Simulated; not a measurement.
# FeSi17C18, PBE +U: a self-consistent calculation at fixed positions

Program: an electronic-structure code (development build), plane waves with its own PAW datasets. The cell is a crystal's, with a point defect. It was generated, and needn't be a real material.

## Input

Lengths are in Å, energies in eV and positions fractional. Keys for the starting density, mixing and convergence are left out.

```yaml
crystal:
  lattice:
    - [9.26548013, 0.0, 0.0]
    - [-4.63274007, 8.02414117, 0.0]
    - [0.0, 0.0, 4.9879168]
  atoms:
    - { symbol: Fe, position: [0.111111111, 0.888888889, 0.0], spin: 4.0 }
    - { symbol: Si, position: [0.111111111, 0.222222222, 0.0] }
    - { symbol: Si, position: [0.111111111, 0.555555556, 0.0] }
    - { symbol: Si, position: [0.444444444, 0.888888889, 0.0] }
    - { symbol: Si, position: [0.444444444, 0.222222222, 0.0] }
    - { symbol: Si, position: [0.444444444, 0.555555556, 0.0] }
    - { symbol: Si, position: [0.777777778, 0.888888889, 0.0] }
    - { symbol: Si, position: [0.777777778, 0.222222222, 0.0] }
    - { symbol: Si, position: [0.777777778, 0.555555556, 0.0] }
    - { symbol: Si, position: [0.222222222, 0.777777778, 0.5] }
    - { symbol: Si, position: [0.222222222, 0.111111111, 0.5] }
    - { symbol: Si, position: [0.222222222, 0.444444444, 0.5] }
    - { symbol: Si, position: [0.555555556, 0.777777778, 0.5] }
    - { symbol: Si, position: [0.555555556, 0.111111111, 0.5] }
    - { symbol: Si, position: [0.555555556, 0.444444444, 0.5] }
    - { symbol: Si, position: [0.888888889, 0.777777778, 0.5] }
    - { symbol: Si, position: [0.888888889, 0.111111111, 0.5] }
    - { symbol: Si, position: [0.888888889, 0.444444444, 0.5] }
    - { symbol: C, position: [0.111111111, 0.888888889, 0.379] }
    - { symbol: C, position: [0.111111111, 0.222222222, 0.379] }
    - { symbol: C, position: [0.111111111, 0.555555556, 0.379] }
    - { symbol: C, position: [0.444444444, 0.888888889, 0.379] }
    - { symbol: C, position: [0.444444444, 0.222222222, 0.379] }
    - { symbol: C, position: [0.444444444, 0.555555556, 0.379] }
    - { symbol: C, position: [0.777777778, 0.888888889, 0.379] }
    - { symbol: C, position: [0.777777778, 0.222222222, 0.379] }
    - { symbol: C, position: [0.777777778, 0.555555556, 0.379] }
    - { symbol: C, position: [0.222222222, 0.777777778, 0.879] }
    - { symbol: C, position: [0.222222222, 0.111111111, 0.879] }
    - { symbol: C, position: [0.222222222, 0.444444444, 0.879] }
    - { symbol: C, position: [0.555555556, 0.777777778, 0.879] }
    - { symbol: C, position: [0.555555556, 0.111111111, 0.879] }
    - { symbol: C, position: [0.555555556, 0.444444444, 0.879] }
    - { symbol: C, position: [0.888888889, 0.777777778, 0.879] }
    - { symbol: C, position: [0.888888889, 0.111111111, 0.879] }
    - { symbol: C, position: [0.888888889, 0.444444444, 0.879] }
kpoints:
  mp_grid: { grid: [3, 3, 4], shift: [0.0, 0.0, 0.0] }
magnetization:
  spin_polarized: true
scf:
  occupations: { method: fermi_dirac, width: 0.0192 }
hamiltonian:
  pseudopotentials: { kind: paw }
  xc: pbe
  hubbard:
    projectors: all-electron-ortho-atomic
    sites: [{ species: Fe, l: d, u_eff: 6.48 }]
basis:
  ecutwfc: 420
```

## Result

- Free energy: -19805.3720 eV per cell, -550.1492 eV per atom (its zero depends on the PAW datasets)
- Energy extrapolated to zero smearing: -19805.3687 eV per cell
- Valence electrons: 156
- k-points at the start of the run: 10
- Spin: collinear
- Total spin moment of the cell: about 4.0 μB

Electrons near each atom are the smooth valence density's integral over a sphere (radii in Å: Fe 1.40, Si 1.40, C 1.06). The spheres may overlap, only waves up to 11 Å⁻¹ are summed, and the values aren't ionic charges. The spin moments are the program's own, from other spheres that don't overlap.

| Atom | Electrons | Spin moment, μB |
|---|---|---|
| Fe 1 | 16.55 | 3.12 |
| Si 2 | 4.54 | 0.01 |
| Si 3 | 4.54 | 0.01 |
| Si 4 | 4.54 | 0.01 |
| Si 5 | 4.54 | 0.01 |
| Si 6 | 4.54 | 0.00 |
| Si 7 | 4.54 | 0.01 |
| Si 8 | 4.54 | 0.00 |
| Si 9 | 4.54 | 0.01 |
| Si 10 | 4.54 | 0.01 |
| Si 11 | 4.54 | 0.01 |
| Si 12 | 4.54 | 0.00 |
| Si 13 | 4.54 | 0.00 |
| Si 14 | 4.54 | 0.00 |
| Si 15 | 4.54 | 0.00 |
| Si 16 | 4.54 | 0.01 |
| Si 17 | 4.54 | 0.00 |
| Si 18 | 4.54 | 0.00 |
| C 19 | 4.23 | -0.01 |
| C 20 | 4.27 | 0.00 |
| C 21 | 4.27 | 0.00 |
| C 22 | 4.27 | 0.00 |
| C 23 | 4.27 | 0.00 |
| C 24 | 4.27 | 0.00 |
| C 25 | 4.27 | 0.00 |
| C 26 | 4.27 | 0.00 |
| C 27 | 4.27 | 0.00 |
| C 28 | 4.24 | -0.01 |
| C 29 | 4.24 | -0.01 |
| C 30 | 4.26 | 0.00 |
| C 31 | 4.26 | 0.00 |
| C 32 | 4.27 | 0.00 |
| C 33 | 4.26 | 0.00 |
| C 34 | 4.24 | -0.01 |
| C 35 | 4.27 | 0.00 |
| C 36 | 4.27 | 0.00 |

Eigenvalues of the Hubbard occupation matrices (spin up; spin down):

- Fe 1 3d: 0.95 0.95 0.95 0.99 0.99; 0.07 0.07 0.38 0.38 0.43

Long-wave Fourier components of the smooth valence density, as its integral over the cell times exp(-iG·r), in electrons:

| h k l | d, Å | Re | Im |
|---|---|---|---|
| 0 1 0 | 8.024 | 9.01 | 7.56 |
| 1 0 0 | 8.024 | 9.01 | -7.56 |
| 1 -1 0 | 8.024 | 2.04 | -11.6 |
| 0 0 1 | 4.988 | 11.4 | 0.00 |
| 1 -2 0 | 4.633 | -5.63 | -9.75 |
| 1 1 0 | 4.633 | 11.3 | 0.00 |
| 2 -1 0 | 4.633 | -5.63 | -9.75 |
| 0 1 1 | 4.236 | 8.53 | 7.15 |
| 0 1 -1 | 4.236 | 8.53 | 7.15 |
| 1 0 1 | 4.236 | 8.53 | -7.15 |
| 1 0 -1 | 4.236 | 8.53 | -7.15 |
| 1 -1 1 | 4.236 | 1.93 | -11.0 |
| 1 -1 -1 | 4.236 | 1.93 | -11.0 |
| 0 2 0 | 4.012 | 1.91 | 10.8 |

This state isn't known to be the ground state.
